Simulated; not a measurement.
# Bi8Cl4Sb, r2SCAN: a self-consistent calculation at fixed positions

Program: an electronic-structure code (development build), plane waves with its own PAW datasets. The cell is a crystal's, with a point defect. It was generated, and needn't be a real material.

## Input

Lengths are in Å, energies in eV and positions fractional. Keys for the starting density, mixing and convergence are left out.

```yaml
crystal:
  lattice:
    - [6.185846, 3.656251, 0.018016]
    - [-3.95324, 7.016915, 0.011096]
    - [4.091037, 0.089632, 6.388586]
  atoms:
    - { symbol: Bi, position: [0.131746, 0.106339, 0.425596] }
    - { symbol: Bi, position: [0.114984, 0.599513, 0.424643] }
    - { symbol: Bi, position: [0.613854, 0.335607, 0.410713] }
    - { symbol: Bi, position: [0.622827, 0.852569, 0.418847] }
    - { symbol: Cl, position: [0.291471, 0.164062, 0.711131] }
    - { symbol: Cl, position: [0.299125, 0.67126, 0.723643] }
    - { symbol: Cl, position: [0.806855, 0.41428, 0.721019] }
    - { symbol: Cl, position: [0.802105, 0.921632, 0.728111] }
    - { symbol: Bi, position: [0.989908, 0.999469, 0.007588] }
    - { symbol: Bi, position: [0.996164, 0.496305, 0.99003] }
    - { symbol: Bi, position: [0.499069, 0.244105, 0.001867] }
    - { symbol: Bi, position: [0.489425, 0.742462, 0.995731] }
    - { symbol: Sb, position: [0.111866, 0.301583, 0.163889] }
kpoints:
  mp_grid: { grid: [3, 3, 3], shift: [0.5, 0.0, 0.0] }
magnetization:
  spin_polarized: false
scf:
  occupations: { method: fermi_dirac }
  lower_state_search: "off"
hamiltonian:
  pseudopotentials: { kind: paw }
  xc: r2scan
total_charge: -2
basis:
  ecutwfc: 500
```

## Result

- Free energy: -110096.6549 eV per cell, -8468.9735 eV per atom (its zero depends on the PAW datasets)
- Energy extrapolated to zero smearing: -110096.5483 eV per cell
- Valence electrons: 165
- k-points at the start of the run: 14
- Spin: not polarised

Electrons near each atom are the smooth valence density's integral over a sphere (radii in Å: Bi 1.40, Cl 1.28, Sb 1.40). The spheres may overlap, only waves up to 11 Å⁻¹ are summed, and the values aren't ionic charges.

| Atom | Electrons |
|---|---|
| Bi 1 | 12.82 |
| Bi 2 | 12.87 |
| Bi 3 | 12.78 |
| Bi 4 | 12.74 |
| Cl 5 | 6.34 |
| Cl 6 | 6.28 |
| Cl 7 | 6.30 |
| Cl 8 | 6.28 |
| Bi 9 | 12.86 |
| Bi 10 | 12.91 |
| Bi 11 | 13.05 |
| Bi 12 | 12.74 |
| Sb 13 | 13.75 |

Long-wave Fourier components of the smooth valence density, as its integral over the cell times exp(-iG·r), in electrons:

| h k l | d, Å | Re | Im |
|---|---|---|---|
| 0 1 0 | 7.685 | -3.24 | -14.5 |
| 0 0 1 | 6.382 | 8.73 | -12.1 |
| 1 0 1 | 6.274 | -1.34 | -9.02 |
| 1 0 0 | 6.247 | 9.93 | -8.90 |
| 0 1 -1 | 5.841 | 8.62 | -7.56 |
| 1 1 0 | 5.293 | -11.6 | -4.89 |
| 1 -1 1 | 5.197 | 10.2 | 2.20 |
| 1 1 1 | 4.581 | -5.24 | 4.47 |
| 1 -1 0 | 4.499 | 2.77 | 11.0 |
| 0 1 1 | 4.317 | -13.1 | -2.53 |
| 0 2 0 | 3.842 | -10.4 | 4.44 |
| 0 2 -1 | 3.837 | -8.65 | -4.91 |
| 1 1 -1 | 3.705 | 1.19 | -10.4 |
| 1 -1 2 | 3.683 | 6.04 | -10.1 |

This state isn't known to be the ground state.
